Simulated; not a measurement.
# Zr2Al4C5, PBE: a self-consistent calculation at fixed positions

Program: an electronic-structure code (development build), plane waves with its own PAW datasets. The cell matches entry 1528898 of the Crystallography Open Database, at 1.040 times its volume per atom.

## Input

Lengths are in Å, energies in eV and positions fractional. Keys for the starting density, mixing and convergence are left out.

```yaml
crystal:
  lattice:
    - [1.6827017, 0.9715119, 13.82896623]
    - [-1.6827017, 0.9715119, 13.82896623]
    - [0.0, -1.94302381, 13.82896623]
  atoms:
    - { symbol: Zr, position: [0.6298, 0.6298, 0.6298] }
    - { symbol: Al, position: [0.1752, 0.1752, 0.1752] }
    - { symbol: Al, position: [0.352, 0.352, 0.352] }
    - { symbol: C, position: [0.0, 0.0, 0.0] }
    - { symbol: C, position: [0.266, 0.266, 0.266] }
    - { symbol: Al, position: [0.0696, 0.0696, 0.0696] }
    - { symbol: Zr, position: [0.8984, 0.8984, 0.8984] }
    - { symbol: C, position: [0.5303, 0.5303, 0.5303] }
    - { symbol: C, position: [0.3993, 0.3993, 0.3993] }
    - { symbol: Al, position: [0.4502, 0.4502, 0.4502] }
    - { symbol: C, position: [0.1283, 0.1283, 0.1283] }
kpoints:
  mp_grid: { grid: [6, 6, 6], shift: [0.0, 0.0, 0.0] }
magnetization:
  spin_polarized: true
scf:
  occupations: { method: fermi_dirac, width: 0.0731 }
hamiltonian:
  pseudopotentials: { kind: paw }
  xc: pbe
basis:
  ecutwfc: 420
```

## Result

- Free energy: -11776.2680 eV per cell, -1070.5698 eV per atom (its zero depends on the PAW datasets)
- Energy extrapolated to zero smearing: -11776.2444 eV per cell
- Valence electrons: 56
- k-points at the start of the run: 32
- Spin: collinear, with every site's spin moment under 0.01 μB

Electrons near each atom are the smooth valence density's integral over a sphere (radii in Å: Zr 1.40, Al 1.40, C 1.06). The spheres may overlap, only waves up to 11 Å⁻¹ are summed, and the values aren't ionic charges.

| Atom | Electrons |
|---|---|
| Zr 1 | 10.20 |
| Al 2 | 2.64 |
| Al 3 | 2.82 |
| C 4 | 3.84 |
| C 5 | 3.82 |
| Al 6 | 2.96 |
| Zr 7 | 10.14 |
| C 8 | 3.81 |
| C 9 | 4.14 |
| Al 10 | 2.89 |
| C 11 | 3.98 |

Long-wave Fourier components of the smooth valence density, as its integral over the cell times exp(-iG·r), in electrons:

| h k l | d, Å | Re | Im |
|---|---|---|---|
| 1 1 1 | 13.829 | 3.99 | 12.3 |
| 2 2 2 | 6.915 | -5.21 | 2.65 |
| 3 3 3 | 4.610 | 3.21 | 3.35 |
| 4 4 4 | 3.457 | -4.70 | 6.96 |
| 0 1 0 | 2.907 | 0.07 | 1.33 |
| 1 0 0 | 2.907 | 0.07 | 1.33 |
| 0 0 1 | 2.907 | 0.07 | 1.33 |
| 0 1 1 | 2.886 | 4.46 | -0.72 |
| 1 0 1 | 2.886 | 4.46 | -0.72 |
| 1 1 0 | 2.886 | 4.46 | -0.72 |
| 1 2 1 | 2.806 | -8.56 | 2.90 |
| 2 1 1 | 2.806 | -8.56 | 2.90 |
| 1 1 2 | 2.806 | -8.56 | 2.90 |
| 5 5 5 | 2.766 | 0.81 | -0.42 |

This state isn't known to be the ground state.
